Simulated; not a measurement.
# Ba2Br8La2, r2SCAN: a self-consistent calculation at fixed positions

Program: an electronic-structure code (development build), plane waves with its own PAW datasets. The cell is a known structure type with other elements put in, at an estimated volume, with no exact symmetry. It was generated, and needn't be a real material.

## Input

Lengths are in Å, energies in eV and positions fractional. Keys for the starting density, mixing and convergence are left out.

```yaml
crystal:
  lattice:
    - [-1.68750461, 0.10123555, 8.10013189]
    - [6.78958238, 0.03564994, 0.05010764]
    - [2.58719796, 6.90325388, 4.16986744]
  atoms:
    - { symbol: Ba, position: [0.375601, 0.607449, 0.25635] }
    - { symbol: Ba, position: [0.616622, 0.347711, 0.737019] }
    - { symbol: Br, position: [0.322399, 0.634835, 0.877274] }
    - { symbol: Br, position: [0.761141, 0.996382, 0.884334] }
    - { symbol: Br, position: [0.64059, 0.331862, 0.14274] }
    - { symbol: Br, position: [0.229657, 0.987286, 0.128155] }
    - { symbol: Br, position: [0.956716, 0.385298, 0.357766] }
    - { symbol: Br, position: [0.68359, 0.750324, 0.345439] }
    - { symbol: Br, position: [0.037891, 0.637748, 0.65639] }
    - { symbol: Br, position: [0.312007, 0.226343, 0.631799] }
    - { symbol: La, position: [0.980122, 0.74459, 0.007744] }
    - { symbol: La, position: [0.010214, 0.252147, 0.000997] }
kpoints:
  mp_grid: { grid: [3, 3, 3], shift: [0.5, 0.5, 0.0] }
magnetization:
  spin_polarized: false
scf:
  occupations: { method: fermi_dirac }
  lower_state_search: "off"
hamiltonian:
  pseudopotentials: { kind: paw }
  xc: r2scan
basis:
  ecutwfc: 500
```

## Result

- Free energy: -46827.3836 eV per cell, -3902.2820 eV per atom (its zero depends on the PAW datasets)
- Energy extrapolated to zero smearing: -46827.3234 eV per cell
- Valence electrons: 98
- k-points at the start of the run: 14
- Spin: not polarised

Electrons near each atom are the smooth valence density's integral over a sphere (radii in Å: Ba 1.40, Br 1.40, La 1.40). The spheres may overlap, only waves up to 11 Å⁻¹ are summed, and the values aren't ionic charges.

| Atom | Electrons |
|---|---|
| Ba 1 | 7.38 |
| Ba 2 | 7.36 |
| Br 3 | 6.23 |
| Br 4 | 6.22 |
| Br 5 | 6.19 |
| Br 6 | 6.20 |
| Br 7 | 6.19 |
| Br 8 | 6.22 |
| Br 9 | 6.15 |
| Br 10 | 6.18 |
| La 11 | 8.32 |
| La 12 | 8.30 |

Long-wave Fourier components of the smooth valence density, as its integral over the cell times exp(-iG·r), in electrons:

| h k l | d, Å | Re | Im |
|---|---|---|---|
| 1 0 1 | 7.060 | 10.4 | 1.01 |
| 1 0 0 | 6.892 | 7.87 | -0.34 |
| 0 0 1 | 6.833 | 18.6 | -1.55 |
| 0 1 1 | 6.022 | 14.5 | 2.84 |
| 0 1 0 | 5.947 | -12.4 | -0.83 |
| 1 -1 0 | 5.728 | -1.97 | -1.52 |
| 1 1 1 | 4.710 | -3.18 | 1.39 |
| 1 -1 1 | 4.402 | 3.92 | 0.08 |
| 1 -1 -1 | 4.377 | -6.53 | 3.26 |
| 2 0 1 | 4.055 | 4.34 | -0.57 |
| 1 0 2 | 4.019 | 8.03 | -0.16 |
| 1 1 2 | 3.928 | -7.59 | -2.36 |
| 1 0 -1 | 3.926 | 6.62 | -0.55 |
| 1 1 0 | 3.830 | 5.44 | 3.01 |

This state isn't known to be the ground state.
